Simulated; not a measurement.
# NdAg2B2, PBE: a self-consistent calculation at fixed positions

Program: an electronic-structure code (development build), plane waves with its own PAW datasets. The cell is a known structure type with other elements put in, at an estimated volume. It was generated, and needn't be a real material.

## Input

Lengths are in Å, energies in eV and positions fractional. Keys for the starting density, mixing and convergence are left out.

```yaml
crystal:
  lattice:
    - [0.0, 3.912112, 0.0]
    - [3.912112, 0.0, 0.0]
    - [1.956056, 1.956056, -5.145278]
  atoms:
    - { symbol: Nd, position: [0.0, 0.0, 0.0] }
    - { symbol: Ag, position: [0.75, 0.25, 0.5] }
    - { symbol: Ag, position: [0.25, 0.75, 0.5] }
    - { symbol: B, position: [0.375, 0.375, 0.25] }
    - { symbol: B, position: [0.625, 0.625, 0.75] }
kpoints:
  mp_grid: { grid: [5, 5, 4], shift: [0.0, 0.0, 0.5] }
magnetization:
  spin_polarized: false
scf:
  occupations: { method: fermi_dirac }
  lower_state_search: "off"
hamiltonian:
  pseudopotentials: { kind: paw }
  xc: pbe
basis:
  ecutwfc: 420
```

## Result

- Free energy: -22820.5196 eV per cell, -4564.1039 eV per atom (its zero depends on the PAW datasets)
- Energy extrapolated to zero smearing: -22820.2157 eV per cell
- Valence electrons: 58
- k-points at the start of the run: 30
- Spin: not polarised

Electrons near each atom are the smooth valence density's integral over a sphere (radii in Å: Nd 1.40, Ag 1.40, B 1.15). The spheres may overlap, only waves up to 11 Å⁻¹ are summed, and the values aren't ionic charges.

| Atom | Electrons |
|---|---|
| Nd 1 | 11.47 |
| Ag 2 | 18.40 |
| Ag 3 | 18.40 |
| B 4 | 2.50 |
| B 5 | 2.50 |

Long-wave Fourier components of the smooth valence density, as its integral over the cell times exp(-iG·r), in electrons:

| h k l | d, Å | Re | Im |
|---|---|---|---|
| 0 0 1 | 5.145 | -22.2 | 0.00 |
| 0 1 0 | 3.657 | 5.60 | 0.00 |
| 0 1 1 | 3.657 | 5.60 | 0.00 |
| 1 0 0 | 3.657 | 5.60 | 0.00 |
| 1 0 1 | 3.657 | 5.60 | 0.00 |
| 1 1 1 | 2.766 | -15.6 | 0.00 |
| 1 -1 0 | 2.766 | -15.6 | 0.00 |
| 0 1 2 | 2.579 | 6.63 | 0.00 |
| 0 1 -1 | 2.579 | 6.63 | 0.00 |
| 1 0 2 | 2.579 | 6.63 | 0.00 |
| 1 0 -1 | 2.579 | 6.63 | 0.00 |
| 0 0 2 | 2.573 | 25.3 | 0.00 |
| 1 1 0 | 2.437 | 25.8 | 0.00 |
| 1 1 2 | 2.437 | 25.8 | 0.00 |

This state isn't known to be the ground state.
